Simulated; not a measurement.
# Li2K2Se2NaF6P, a composed functional: a self-consistent calculation at fixed positions

Program: an electronic-structure code (development build), plane waves with its own PAW datasets. The cell is a stack of two films. It was generated, and needn't be a real material.

## Input

Lengths are in Å, energies in eV and positions fractional. Keys for the starting density, mixing and convergence are left out.

```yaml
crystal:
  lattice:
    - [4.855433, -0.002844, 0.002557]
    - [-0.004266, 7.2558, 0.008756]
    - [0.004097, 0.009351, 7.765126]
  atoms:
    - { symbol: Li, position: [0.375851, 0.384842, 0.11625] }
    - { symbol: Li, position: [0.846309, 0.386537, 0.383967] }
    - { symbol: K, position: [0.362943, 0.040991, 0.385301] }
    - { symbol: K, position: [0.870738, 0.746458, 0.12088] }
    - { symbol: Se, position: [0.340704, 0.564665, 0.402667] }
    - { symbol: Se, position: [0.850236, 0.184805, 0.097788] }
    - { symbol: Na, position: [0.832448, 0.718492, 0.673611] }
    - { symbol: F, position: [0.05875, 0.245061, 0.807295] }
    - { symbol: F, position: [0.535522, 0.71642, 0.870479] }
    - { symbol: F, position: [0.102386, 0.736835, 0.873003] }
    - { symbol: F, position: [0.63476, 0.218171, 0.807973] }
    - { symbol: F, position: [0.848513, 0.428323, 0.648543] }
    - { symbol: F, position: [0.844378, 0.038237, 0.643337] }
    - { symbol: P, position: [0.817891, 0.225181, 0.613342] }
kpoints:
  mp_grid: { grid: [4, 3, 3], shift: [0.0, 0.0, 0.5] }
magnetization:
  spin_polarized: false
scf:
  occupations: { method: cold, width: 0.0237 }
  lower_state_search: "off"
hamiltonian:
  pseudopotentials: { kind: paw }
  xc: { exchange: { pbe: 0.26, rpbe: 0.74 }, correlation: pbe }
basis:
  ecutwfc: 420
```

## Result

- Free energy: -21545.3912 eV per cell, -1538.9565 eV per atom (its zero depends on the PAW datasets)
- Energy extrapolated to zero smearing: -21545.3911 eV per cell
- Valence electrons: 112
- k-points at the start of the run: 19
- Spin: not polarised

Electrons near each atom are the smooth valence density's integral over a sphere (radii in Å: Li 1.40, K 1.40, Se 1.40, Na 1.40, F 0.96, P 1.39). The spheres may overlap, only waves up to 11 Å⁻¹ are summed, and the values aren't ionic charges.

| Atom | Electrons |
|---|---|
| Li 1 | 2.46 |
| Li 2 | 3.07 |
| K 3 | 7.83 |
| K 4 | 7.94 |
| Se 5 | 14.96 |
| Se 6 | 14.80 |
| Na 7 | 8.59 |
| F 8 | 6.70 |
| F 9 | 6.59 |
| F 10 | 6.63 |
| F 11 | 6.76 |
| F 12 | 6.93 |
| F 13 | 7.03 |
| P 14 | 9.52 |

Long-wave Fourier components of the smooth valence density, as its integral over the cell times exp(-iG·r), in electrons:

| h k l | d, Å | Re | Im |
|---|---|---|---|
| 0 0 1 | 7.765 | -0.97 | 11.9 |
| 0 1 0 | 7.256 | -5.50 | -5.48 |
| 0 1 1 | 5.308 | 7.94 | -0.92 |
| 0 1 -1 | 5.295 | 10.5 | -3.67 |
| 1 0 0 | 4.855 | 13.5 | 19.4 |
| 1 0 1 | 4.119 | -6.37 | 19.8 |
| 1 0 -1 | 4.115 | 24.9 | 0.49 |
| 1 -1 0 | 4.037 | -6.88 | 16.1 |
| 1 1 0 | 4.033 | 17.5 | 2.92 |
| 0 0 2 | 3.883 | -6.66 | 0.63 |
| 0 2 0 | 3.628 | -22.9 | -24.5 |
| 1 -1 -1 | 3.583 | -4.69 | 2.24 |
| 1 1 1 | 3.582 | 8.06 | -5.07 |
| 1 -1 1 | 3.582 | 4.76 | -0.38 |

This state isn't known to be the ground state.
